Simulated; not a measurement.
# O2GaLi, r2SCAN: a self-consistent calculation at fixed positions

Program: an electronic-structure code (development build), plane waves with its own PAW datasets. The cell is strained, with displaced atoms. It was generated, and needn't be a real material.

## Input

Lengths are in Å, energies in eV and positions fractional. Keys for the starting density, mixing and convergence are left out.

```yaml
crystal:
  lattice:
    - [2.855743, -0.027154, -0.021059]
    - [-1.451387, 2.377469, -0.005774]
    - [-1.47059, 0.770359, 4.801132]
  atoms:
    - { symbol: O, position: [0.182474, 0.759547, 0.730856] }
    - { symbol: O, position: [0.788199, 0.237301, 0.28667] }
    - { symbol: Ga, position: [0.489889, 0.444848, 0.504627] }
    - { symbol: Li, position: [0.974801, 0.028972, 0.993273] }
kpoints:
  mp_grid: { grid: [7, 8, 4], shift: [0.5, 0.5, 0.5] }
magnetization:
  spin_polarized: false
scf:
  occupations: { method: methfessel_paxton, width: 0.2672 }
  lower_state_search: "off"
hamiltonian:
  pseudopotentials: { kind: paw }
  xc: r2scan
basis:
  ecutwfc: 500
```

## Result

- Free energy: -5135.5225 eV per cell, -1283.8806 eV per atom (its zero depends on the PAW datasets)
- Energy extrapolated to zero smearing: -5135.5225 eV per cell
- Valence electrons: 28
- k-points at the start of the run: 112
- Spin: not polarised

Electrons near each atom are the smooth valence density's integral over a sphere (radii in Å: O 0.95, Ga 1.40, Li 1.40). The spheres may overlap, only waves up to 11 Å⁻¹ are summed, and the values aren't ionic charges.

| Atom | Electrons |
|---|---|
| O 1 | 5.91 |
| O 2 | 5.89 |
| Ga 3 | 13.77 |
| Li 4 | 3.55 |

Long-wave Fourier components of the smooth valence density, as the integral over the cell of the density times exp(-iG·r), in electrons:

| h k l | d, Å | Re | Im |
|---|---|---|---|
| 0 0 1 | 4.795 | -10.4 | 0.53 |
| 1 -1 -1 | 2.432 | -7.91 | 2.27 |
| 0 0 2 | 2.398 | 2.47 | 0.47 |
| 1 0 0 | 2.382 | -3.77 | -0.02 |
| 0 1 0 | 2.337 | -5.22 | -2.94 |
| 1 -1 0 | 2.328 | 2.22 | -2.19 |
| 1 0 -1 | 2.310 | 2.13 | -0.17 |
| 0 1 1 | 2.236 | 1.76 | 2.47 |
| 1 -1 -2 | 2.039 | 14.6 | -0.01 |
| 1 0 1 | 1.992 | 13.8 | 0.74 |
| 0 1 -1 | 1.988 | 13.9 | 2.62 |
| 1 0 -2 | 1.871 | -5.08 | -0.67 |
| 1 -1 1 | 1.867 | -1.95 | 2.68 |
| 0 1 2 | 1.814 | -3.35 | -2.16 |

This state isn't known to be the ground state.
